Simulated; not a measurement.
# LaTm2NiHg5, r2SCAN: a self-consistent calculation at fixed positions

Program: an electronic-structure code (development build), plane waves with its own PAW datasets. The cell is a slab in vacuum. It was generated, and needn't be a real material.

## Input

Lengths are in Å, energies in eV and positions fractional. Keys for the starting density, mixing and convergence are left out.

```yaml
crystal:
  lattice:
    - [8.116282, 0.0, 0.0]
    - [-3.542535, 6.793297, 0.0]
    - [0.0, 0.0, 19.92602148]
  atoms:
    - { symbol: La, position: [0.684907, 0.700945, 0.52420637] }
    - { symbol: Tm, position: [0.830564, 0.246009, 0.42657788] }
    - { symbol: Tm, position: [0.241474, 0.829667, 0.42870915] }
    - { symbol: Ni, position: [0.18142, 0.192528, 0.5254674] }
    - { symbol: Hg, position: [0.208658, 0.517004, 0.47757696] }
    - { symbol: Hg, position: [0.864244, 0.190035, 0.57342212] }
    - { symbol: Hg, position: [0.171509, 0.890735, 0.5686395] }
    - { symbol: Hg, position: [0.500387, 0.215286, 0.47882321] }
    - { symbol: Hg, position: [0.037833, 0.040159, 0.42849566] }
kpoints:
  mp_grid: { grid: [3, 3, 1], shift: [0.5, 0.5, 0.0] }
magnetization:
  spin_polarized: false
scf:
  occupations: { method: fermi_dirac }
  lower_state_search: standard
hamiltonian:
  pseudopotentials: { kind: paw }
  xc: r2scan
efield:
  axis: 3
  dipole_correction: true
  amplitude: -0.008
basis:
  ecutwfc: 500
```

## Result

- Free energy: -107087.9914 eV per cell, -11898.6657 eV per atom (its zero depends on the PAW datasets)
- Energy extrapolated to zero smearing: -107087.5705 eV per cell
- Valence electrons: 175
- k-points at the start of the run: 5
- Spin: not polarised

Electrons near each atom are the smooth valence density's integral over a sphere (radii in Å: La 1.40, Tm 1.40, Ni 1.38, Hg 1.40). The spheres may overlap, only waves up to 11 Å⁻¹ are summed, and the values aren't ionic charges.

| Atom | Electrons |
|---|---|
| La 1 | 8.03 |
| Tm 2 | 20.91 |
| Tm 3 | 21.05 |
| Ni 4 | 17.76 |
| Hg 5 | 18.79 |
| Hg 6 | 18.55 |
| Hg 7 | 18.62 |
| Hg 8 | 18.68 |
| Hg 9 | 18.82 |

Long-wave Fourier components of the smooth valence density, as its integral over the cell times exp(-iG·r), in electrons:

| h k l | d, Å | Re | Im |
|---|---|---|---|
| 0 0 1 | 19.926 | -162 | -12.4 |
| 0 0 2 | 9.963 | 126 | 21.8 |
| 1 0 0 | 7.197 | 39.9 | -34.5 |
| 0 1 0 | 6.793 | 38.0 | -36.0 |
| 1 0 1 | 6.769 | -37.9 | 32.0 |
| 1 0 -1 | 6.769 | -31.4 | 34.7 |
| 1 -1 0 | 6.733 | -14.4 | -0.54 |
| 0 0 3 | 6.642 | -76.8 | -26.3 |
| 0 1 1 | 6.430 | -34.3 | 33.2 |
| 0 1 -1 | 6.430 | -31.8 | 34.7 |
| 1 -1 1 | 6.378 | 11.7 | 8.30 |
| 1 -1 -1 | 6.378 | 11.6 | -6.95 |
| 1 0 2 | 5.834 | 26.2 | -28.3 |
| 1 0 -2 | 5.834 | 14.8 | -32.1 |

This state isn't known to be the ground state.
